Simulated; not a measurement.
# AsSiO4Sb2Cd2Ag2, LDA: a self-consistent calculation at fixed positions

Program: an electronic-structure code (development build), plane waves with its own PAW datasets. The cell is a stack of two films. It was generated, and needn't be a real material.

## Input

Lengths are in Å, energies in eV and positions fractional. Keys for the starting density, mixing and convergence are left out.

```yaml
crystal:
  lattice:
    - [4.586914, 0.021004, 0.077503]
    - [-2.274778, 3.830037, -0.038254]
    - [0.188346, 0.00136, 11.169556]
  atoms:
    - { symbol: As, position: [0.529101, 0.8023, 0.085588] }
    - { symbol: Si, position: [0.842238, 0.485796, 0.156816] }
    - { symbol: O, position: [0.234786, 0.698933, 0.1928] }
    - { symbol: O, position: [0.850456, 0.156474, 0.134433] }
    - { symbol: O, position: [0.643618, 0.55344, 0.072073] }
    - { symbol: O, position: [0.684569, 0.462561, 0.289844] }
    - { symbol: Sb, position: [0.809464, 0.176556, 0.440017] }
    - { symbol: Sb, position: [0.450729, 0.425765, 0.755326] }
    - { symbol: Cd, position: [0.135239, 0.791934, 0.598607] }
    - { symbol: Cd, position: [0.811892, 0.153101, 0.917711] }
    - { symbol: Ag, position: [0.465688, 0.469541, 0.530476] }
    - { symbol: Ag, position: [0.129185, 0.746562, 0.827902] }
kpoints:
  mp_grid: { grid: [5, 5, 2], shift: [0.5, 0.0, 0.0] }
magnetization:
  spin_polarized: false
scf:
  occupations: { method: gaussian, width: 0.1322 }
  lower_state_search: "off"
hamiltonian:
  pseudopotentials: { kind: paw }
  xc: lda
basis:
  ecutwfc: 420
```

## Result

- Free energy: -51419.7419 eV per cell, -4284.9785 eV per atom (its zero depends on the PAW datasets)
- Energy extrapolated to zero smearing: -51419.7266 eV per cell
- Valence electrons: 151
- k-points at the start of the run: 26
- Spin: not polarised

Electrons near each atom are the smooth valence density's integral over a sphere (radii in Å: As 1.40, Si 1.40, O 0.95, Sb 1.40, Cd 1.40, Ag 1.40). The spheres may overlap, only waves up to 11 Å⁻¹ are summed, and the values aren't ionic charges.

| Atom | Electrons |
|---|---|
| As 1 | 17.95 |
| Si 2 | 8.95 |
| O 3 | 5.96 |
| O 4 | 6.15 |
| O 5 | 6.44 |
| O 6 | 5.73 |
| Sb 7 | 13.03 |
| Sb 8 | 13.28 |
| Cd 9 | 18.94 |
| Cd 10 | 19.06 |
| Ag 11 | 18.37 |
| Ag 12 | 18.39 |

Long-wave Fourier components of the smooth valence density, as its integral over the cell times exp(-iG·r), in electrons:

| h k l | d, Å | Re | Im |
|---|---|---|---|
| 0 0 1 | 11.165 | 2.92 | 21.0 |
| 0 0 2 | 5.582 | 16.2 | -8.82 |
| 1 0 0 | 3.953 | -6.44 | 6.63 |
| 1 -1 0 | 3.921 | -14.1 | 4.82 |
| 0 1 0 | 3.840 | -13.0 | 11.5 |
| 1 0 1 | 3.761 | 25.2 | 25.4 |
| 1 -1 1 | 3.733 | 3.05 | 22.5 |
| 0 0 3 | 3.722 | -33.0 | 3.71 |
| 1 0 -1 | 3.693 | -20.4 | 7.26 |
| 1 -1 -1 | 3.666 | -30.8 | 18.5 |
| 0 1 1 | 3.632 | 6.83 | 3.01 |
| 0 1 -1 | 3.632 | 20.9 | 6.29 |
| 1 0 2 | 3.271 | -22.0 | 34.1 |
| 1 -1 2 | 3.253 | -2.86 | 8.73 |

This state isn't known to be the ground state.
